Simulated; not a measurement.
# F6Cu2Lu2, r2SCAN +U: a self-consistent calculation at fixed positions

Program: an electronic-structure code (development build), plane waves with its own PAW datasets. The cell is a known structure type with other elements put in, at an estimated volume. It was generated, and needn't be a real material.

## Input

Lengths are in Å, energies in eV and positions fractional. Keys for the starting density, mixing and convergence are left out.

```yaml
crystal:
  lattice:
    - [-2.89201053, 2.89201053, 3.83318648]
    - [2.89201053, -2.89201053, 3.83318648]
    - [2.89201053, 2.89201053, -3.83318648]
  atoms:
    - { symbol: F, position: [0.75, 0.25, 0.5] }
    - { symbol: F, position: [0.25, 0.75, 0.5] }
    - { symbol: Cu, position: [0.5, 0.0, 0.5] }
    - { symbol: Cu, position: [0.0, 0.5, 0.5] }
    - { symbol: Lu, position: [0.25, 0.25, 0.0] }
    - { symbol: Lu, position: [0.75, 0.75, 0.0] }
    - { symbol: F, position: [0.732, 0.232, 0.964] }
    - { symbol: F, position: [0.232, 0.268, 0.5] }
    - { symbol: F, position: [0.268, 0.768, 0.036] }
    - { symbol: F, position: [0.768, 0.732, 0.5] }
kpoints:
  mp_grid: { grid: [4, 4, 5], shift: [0.0, 0.0, 0.0] }
magnetization:
  spin_polarized: false
scf:
  occupations: { method: tetrahedron }
  lower_state_search: "off"
hamiltonian:
  pseudopotentials: { kind: paw }
  xc: r2scan
  hubbard:
    projectors: all-electron-ortho-atomic
    sites: [{ species: Cu, l: d, u_eff: 5.33 }]
basis:
  ecutwfc: 500
```

## Result

- Free energy: -47608.0843 eV per cell, -4760.8084 eV per atom (its zero depends on the PAW datasets)
- Valence electrons: 130
- k-points at the start of the run: 27
- Spin: not polarised

Electrons near each atom are the smooth valence density's integral over a sphere (radii in Å: F 0.96, Cu 1.40, Lu 1.40). The spheres may overlap, only waves up to 11 Å⁻¹ are summed, and the values aren't ionic charges.

| Atom | Electrons |
|---|---|
| F 1 | 6.76 |
| F 2 | 6.76 |
| Cu 3 | 19.55 |
| Cu 4 | 19.55 |
| Lu 5 | 22.44 |
| Lu 6 | 22.44 |
| F 7 | 6.74 |
| F 8 | 6.74 |
| F 9 | 6.74 |
| F 10 | 6.74 |

Eigenvalues of the Hubbard occupation matrices (for one spin):

- Cu 3 3d: 0.98 0.99 0.99 0.99 0.99
- Cu 4 3d: 0.98 0.99 0.99 0.99 0.99

Long-wave Fourier components of the smooth valence density, as its integral over the cell times exp(-iG·r), in electrons:

| h k l | d, Å | Re | Im |
|---|---|---|---|
| 0 0 1 | 4.090 | -5.97 | 0.00 |
| 1 -1 0 | 4.090 | -5.96 | 0.00 |
| 1 1 -1 | 3.833 | 6.15 | 0.00 |
| 1 -1 1 | 2.892 | 52.4 | 0.00 |
| 1 -1 -1 | 2.892 | 52.4 | 0.00 |
| 0 2 -1 | 2.797 | -51.0 | 0.00 |
| 1 1 0 | 2.797 | -51.0 | 0.00 |
| 1 1 -2 | 2.797 | -51.0 | 0.00 |
| 2 0 -1 | 2.797 | -51.0 | 0.00 |
| 0 1 1 | 2.451 | 4.24 | 0.00 |
| 0 1 -2 | 2.451 | -4.24 | 0.00 |
| 1 0 1 | 2.451 | -4.24 | 0.00 |
| 1 0 -2 | 2.451 | 4.24 | 0.00 |
| 1 -2 0 | 2.451 | -4.24 | 0.00 |

This state isn't known to be the ground state.
